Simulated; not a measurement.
# PtP11PdZr2, a composed functional: a self-consistent calculation at fixed positions

Program: an electronic-structure code (development build), plane waves with its own PAW datasets. The cell is a known structure type with other elements put in, at an estimated volume. It was generated, and needn't be a real material.

## Input

Lengths are in Å, energies in eV and positions fractional. Keys for the starting density, mixing and convergence are left out.

```yaml
crystal:
  lattice:
    - [5.285862, 3.951819, 0.0]
    - [5.285862, -3.951819, 0.0]
    - [3.828759, 0.0, -7.944937]
  atoms:
    - { symbol: Pt, position: [0.0, 0.0, 0.0] }
    - { symbol: P, position: [0.233, 0.8, 0.6902] }
    - { symbol: P, position: [0.2, 0.767, 0.3098] }
    - { symbol: P, position: [0.767, 0.2, 0.3098] }
    - { symbol: P, position: [0.8, 0.233, 0.6902] }
    - { symbol: Pd, position: [0.0, 0.0, 0.5] }
    - { symbol: P, position: [0.2777, 0.2777, 0.8882] }
    - { symbol: P, position: [0.7223, 0.7223, 0.1118] }
    - { symbol: P, position: [0.3369, 0.6631, 0.0] }
    - { symbol: P, position: [0.6631, 0.3369, 0.0] }
    - { symbol: Zr, position: [0.5068, 0.5068, 0.7637] }
    - { symbol: Zr, position: [0.4932, 0.4932, 0.2363] }
    - { symbol: P, position: [0.2556, 0.2556, 0.3457] }
    - { symbol: P, position: [0.7444, 0.7444, 0.6543] }
    - { symbol: P, position: [0.5, 0.5, 0.5] }
kpoints:
  mp_grid: { grid: [3, 3, 3], shift: [0.0, 0.0, 0.0] }
magnetization:
  spin_polarized: false
scf:
  occupations: { method: methfessel_paxton, width: 0.0606 }
  lower_state_search: "off"
hamiltonian:
  pseudopotentials: { kind: paw }
  xc: { exchange: pbe, correlation: pbe }
basis:
  ecutwfc: 420
```

## Result

- Free energy: -36162.7940 eV per cell, -2410.8529 eV per atom (its zero depends on the PAW datasets)
- Energy extrapolated to zero smearing: -36162.7935 eV per cell
- Valence electrons: 115
- k-points at the start of the run: 10
- Spin: not polarised

Electrons near each atom are the smooth valence density's integral over a sphere (radii in Å: Pt 1.40, P 1.39, Pd 1.40, Zr 1.40). The spheres may overlap, only waves up to 11 Å⁻¹ are summed, and the values aren't ionic charges.

| Atom | Electrons |
|---|---|
| Pt 1 | 16.66 |
| P 2 | 4.32 |
| P 3 | 4.32 |
| P 4 | 4.32 |
| P 5 | 4.32 |
| Pd 6 | 17.52 |
| P 7 | 4.38 |
| P 8 | 4.38 |
| P 9 | 4.50 |
| P 10 | 4.50 |
| Zr 11 | 11.36 |
| Zr 12 | 11.36 |
| P 13 | 4.34 |
| P 14 | 4.34 |
| P 15 | 4.49 |

Long-wave Fourier components of the smooth valence density, as its integral over the cell times exp(-iG·r), in electrons:

| h k l | d, Å | Re | Im |
|---|---|---|---|
| 0 0 1 | 7.945 | 1.41 | 0.00 |
| 0 1 0 | 6.082 | 5.55 | 0.00 |
| 1 0 0 | 6.082 | 5.55 | 0.00 |
| 0 1 1 | 5.643 | -5.92 | 0.00 |
| 1 0 1 | 5.643 | -5.92 | 0.00 |
| 1 1 1 | 5.199 | 1.83 | 0.00 |
| 1 1 0 | 4.762 | 56.9 | 0.00 |
| 0 1 -1 | 4.289 | -2.01 | 0.00 |
| 1 0 -1 | 4.289 | -2.01 | 0.00 |
| 1 1 2 | 4.030 | 9.43 | 0.00 |
| 0 0 2 | 3.973 | 10.5 | 0.00 |
| 1 -1 0 | 3.952 | 44.0 | 0.00 |
| 0 1 2 | 3.850 | 44.5 | 0.00 |
| 1 0 2 | 3.850 | 44.5 | 0.00 |

This state isn't known to be the ground state.
